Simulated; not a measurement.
# Rb2KF6V, PBE: a self-consistent calculation at fixed positions

Program: an electronic-structure code (development build), plane waves with its own PAW datasets. The cell matches entry 1534153 of the Crystallography Open Database, at 0.979 times its volume per atom.

## Input

Lengths are in Å, energies in eV and positions fractional. Keys for the starting density, mixing and convergence are left out.

```yaml
crystal:
  lattice:
    - [0.0, 4.395713, 4.395713]
    - [4.395713, 0.0, 4.395713]
    - [4.395713, 4.395713, 0.0]
  atoms:
    - { symbol: Rb, position: [0.25, 0.25, 0.25] }
    - { symbol: Rb, position: [0.75, 0.75, 0.75] }
    - { symbol: K, position: [0.5, 0.5, 0.5] }
    - { symbol: F, position: [0.78, 0.22, 0.22] }
    - { symbol: F, position: [0.22, 0.78, 0.22] }
    - { symbol: F, position: [0.22, 0.78, 0.78] }
    - { symbol: F, position: [0.78, 0.22, 0.78] }
    - { symbol: F, position: [0.22, 0.22, 0.78] }
    - { symbol: F, position: [0.78, 0.78, 0.22] }
    - { symbol: V, position: [0.0, 0.0, 0.0] }
kpoints:
  mp_grid: { grid: [4, 4, 4], shift: [0.0, 0.0, 0.0] }
magnetization:
  spin_polarized: false
scf:
  occupations: { method: fermi_dirac }
  lower_state_search: "off"
hamiltonian:
  pseudopotentials: { kind: paw }
  xc: pbe
basis:
  ecutwfc: 420
```

## Result

- Free energy: -15846.3435 eV per cell, -1584.6343 eV per atom (its zero depends on the PAW datasets)
- Energy extrapolated to zero smearing: -15846.1555 eV per cell
- Valence electrons: 82
- k-points at the start of the run: 8
- Spin: not polarised

Electrons near each atom are the smooth valence density's integral over a sphere (radii in Å: Rb 1.40, K 1.40, F 0.96, V 1.40). The spheres may overlap, only waves up to 11 Å⁻¹ are summed, and the values aren't ionic charges.

| Atom | Electrons |
|---|---|
| Rb 1 | 7.45 |
| Rb 2 | 7.45 |
| K 3 | 7.97 |
| F 4 | 6.72 |
| F 5 | 6.72 |
| F 6 | 6.72 |
| F 7 | 6.72 |
| F 8 | 6.72 |
| F 9 | 6.72 |
| V 10 | 13.09 |

Long-wave Fourier components of the smooth valence density, as its integral over the cell times exp(-iG·r), in electrons:

| h k l | d, Å | Re | Im |
|---|---|---|---|
| 0 0 1 | 5.076 | 10.9 | 0.00 |
| 0 1 0 | 5.076 | 10.9 | 0.00 |
| 1 0 0 | 5.076 | 10.9 | 0.00 |
| 1 1 1 | 5.076 | 10.9 | 0.00 |
| 0 1 1 | 4.396 | 18.3 | 0.00 |
| 1 0 1 | 4.396 | 18.3 | 0.00 |
| 1 1 0 | 4.396 | 18.3 | 0.00 |
| 0 1 -1 | 3.108 | 12.7 | 0.00 |
| 1 0 -1 | 3.108 | 12.7 | 0.00 |
| 1 1 2 | 3.108 | 12.7 | 0.00 |
| 1 -1 0 | 3.108 | 12.7 | 0.00 |
| 1 2 1 | 3.108 | 12.7 | 0.00 |
| 2 1 1 | 3.108 | 12.7 | 0.00 |
| 0 1 2 | 2.651 | 1.37 | 0.00 |

This state isn't known to be the ground state.
